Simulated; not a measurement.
# Mo2Si2Ce2, LDA +U with spin-orbit coupling: a self-consistent calculation at fixed positions

Program: an electronic-structure code (development build), plane waves with its own PAW datasets. The cell is a known structure type with other elements put in, then strained and with its atoms displaced. It was generated, and needn't be a real material.

## Input

Lengths are in Å, energies in eV and positions fractional. Keys for the starting density, mixing and convergence are left out.

```yaml
crystal:
  lattice:
    - [4.118566, -0.020106, 0.044513]
    - [-0.020106, 4.359577, -0.0052]
    - [0.083778, -0.009787, 7.56434]
  atoms:
    - { symbol: Mo, position: [0.790383, 0.215358, 0.018899] }
    - { symbol: Mo, position: [0.278043, 0.812469, 0.993881] }
    - { symbol: Si, position: [0.236456, 0.263612, 0.256865] }
    - { symbol: Si, position: [0.730785, 0.689181, 0.809664] }
    - { symbol: Ce, position: [0.155098, 0.303191, 0.657101] }
    - { symbol: Ce, position: [0.781055, 0.753644, 0.332578] }
kpoints:
  mp_grid: { grid: [5, 4, 3], shift: [0.0, 0.0, 0.0] }
magnetization:
  noncollinear: true
  spin_orbit: true
scf:
  occupations: { method: fermi_dirac, width: 0.08 }
hamiltonian:
  pseudopotentials: { kind: paw_fr }
  xc: lda
  hubbard:
    projectors: all-electron-ortho-atomic
    sites: [{ species: Mo, l: d, u_eff: 1.76 }]
basis:
  ecutwfc: 420
```

## Result

- Free energy: -23707.5501 eV per cell, -3951.2584 eV per atom (its zero depends on the PAW datasets)
- Energy extrapolated to zero smearing: -23707.3841 eV per cell
- Valence electrons: 60
- k-points at the start of the run: 31
- Spin: spinor wavefunctions, with every site's spin moment under 0.01 μB

Electrons near each atom are the smooth valence density's integral over a sphere (radii in Å: Mo 1.40, Si 1.40, Ce 1.40). The spheres may overlap, only waves up to 11 Å⁻¹ are summed, and the values aren't ionic charges.

| Atom | Electrons |
|---|---|
| Mo 1 | 12.65 |
| Mo 2 | 12.67 |
| Si 3 | 3.38 |
| Si 4 | 3.61 |
| Ce 5 | 9.39 |
| Ce 6 | 9.38 |

Eigenvalues of the Hubbard occupation matrices (spin and orbital together):

- Mo 1 4d: 0.41 0.41 0.47 0.47 0.51 0.51 0.62 0.62 0.63 0.63
- Mo 2 4d: 0.41 0.41 0.46 0.46 0.55 0.55 0.61 0.61 0.63 0.63

Long-wave Fourier components of the smooth valence density, as its integral over the cell times exp(-iG·r), in electrons:

| h k l | d, Å | Re | Im |
|---|---|---|---|
| 0 0 1 | 7.563 | 15.7 | -1.60 |
| 0 1 0 | 4.359 | 2.90 | -0.30 |
| 1 0 0 | 4.118 | 6.01 | 0.88 |
| 0 0 2 | 3.781 | 9.55 | -0.34 |
| 0 1 -1 | 3.781 | 0.93 | 2.97 |
| 0 1 1 | 3.773 | 12.2 | -2.07 |
| 1 0 1 | 3.650 | 5.61 | 1.49 |
| 1 0 -1 | 3.584 | -9.18 | -0.80 |
| 1 -1 0 | 3.008 | -5.07 | 4.65 |
| 1 1 0 | 2.979 | 3.33 | -5.22 |
| 0 1 -2 | 2.860 | 15.1 | -1.48 |
| 0 1 2 | 2.853 | -4.57 | 0.41 |
| 1 0 2 | 2.816 | -5.62 | -2.85 |
| 1 -1 1 | 2.812 | -18.8 | -0.81 |

This state isn't known to be the ground state. An open f shell has many self-consistent states, and a run often ends in a higher one.
